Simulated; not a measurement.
# I2CH2, Hartree-Fock: a self-consistent calculation at fixed positions

Program: an electronic-structure code (development build), plane waves with its own PAW datasets. The cell is strained, with displaced atoms. It was generated, and needn't be a real material.

## Input

Lengths are in Å, energies in eV and positions fractional. Keys for the starting density, mixing and convergence are left out.

```yaml
crystal:
  lattice:
    - [-3.76285, -0.251082, 2.567243]
    - [3.57363, 0.13255, 2.275716]
    - [0.248323, 6.324899, 2.258235]
  atoms:
    - { symbol: I, position: [0.093047, 0.095676, 0.28935] }
    - { symbol: I, position: [0.398684, 0.386094, 0.743249] }
    - { symbol: C, position: [0.979044, 0.004248, 0.003511] }
    - { symbol: H, position: [0.73483, 0.979173, 0.003476] }
    - { symbol: H, position: [0.983173, 0.764898, 0.985747] }
kpoints:
  mp_grid: { grid: [3, 3, 2], shift: [0, 0, 0] }
magnetization:
  spin_polarized: false
scf:
  occupations: { method: methfessel_paxton, width: 0.0368 }
hamiltonian:
  pseudopotentials: { kind: paw }
  xc: hf
basis:
  ecutwfc: 420
```

## Result

The hybrid ran on the mesh above. Its free energy and density were then corrected to a 5×5×3 mesh, by adding the change that a PBE run showed between the two meshes.

- Free energy: -15176.3676 eV per cell, -3035.2735 eV per atom (its zero depends on the PAW datasets)
- Valence electrons: 40
- k-points at the start of the run: 10
- Spin: not polarised

Electrons near each atom are the smooth valence density's integral over a sphere (radii in Å: I 1.40, C 1.06, H 0.66). The spheres may overlap, only waves up to 11 Å⁻¹ are summed, and the values aren't ionic charges.

| Atom | Electrons |
|---|---|
| I 1 | 15.12 |
| I 2 | 15.09 |
| C 3 | 4.17 |
| H 4 | 0.90 |
| H 5 | 0.94 |

Long-wave Fourier components of the smooth valence density, as its integral over the cell times exp(-iG·r), in electrons:

| h k l | d, Å | Re | Im |
|---|---|---|---|
| 0 0 1 | 6.353 | 0.93 | 0.40 |
| 1 0 0 | 4.082 | 3.86 | -13.1 |
| 1 0 1 | 3.854 | 2.11 | -16.3 |
| 0 1 1 | 3.743 | 2.70 | -15.7 |
| 0 1 0 | 3.702 | 4.31 | -13.6 |
| 1 -1 0 | 3.645 | 26.0 | -0.27 |
| 1 -1 -1 | 3.312 | -1.42 | 0.13 |
| 0 0 2 | 3.176 | -16.3 | 4.20 |
| 1 0 -1 | 3.127 | 0.53 | 19.7 |
| 1 -1 1 | 3.030 | 0.70 | 0.53 |
| 0 1 2 | 2.895 | 5.04 | 16.3 |
| 0 1 -1 | 2.839 | 0.16 | 17.1 |
| 1 0 2 | 2.838 | 5.27 | 15.9 |
| 1 -1 -2 | 2.527 | -14.0 | -2.44 |

This state isn't known to be the ground state.
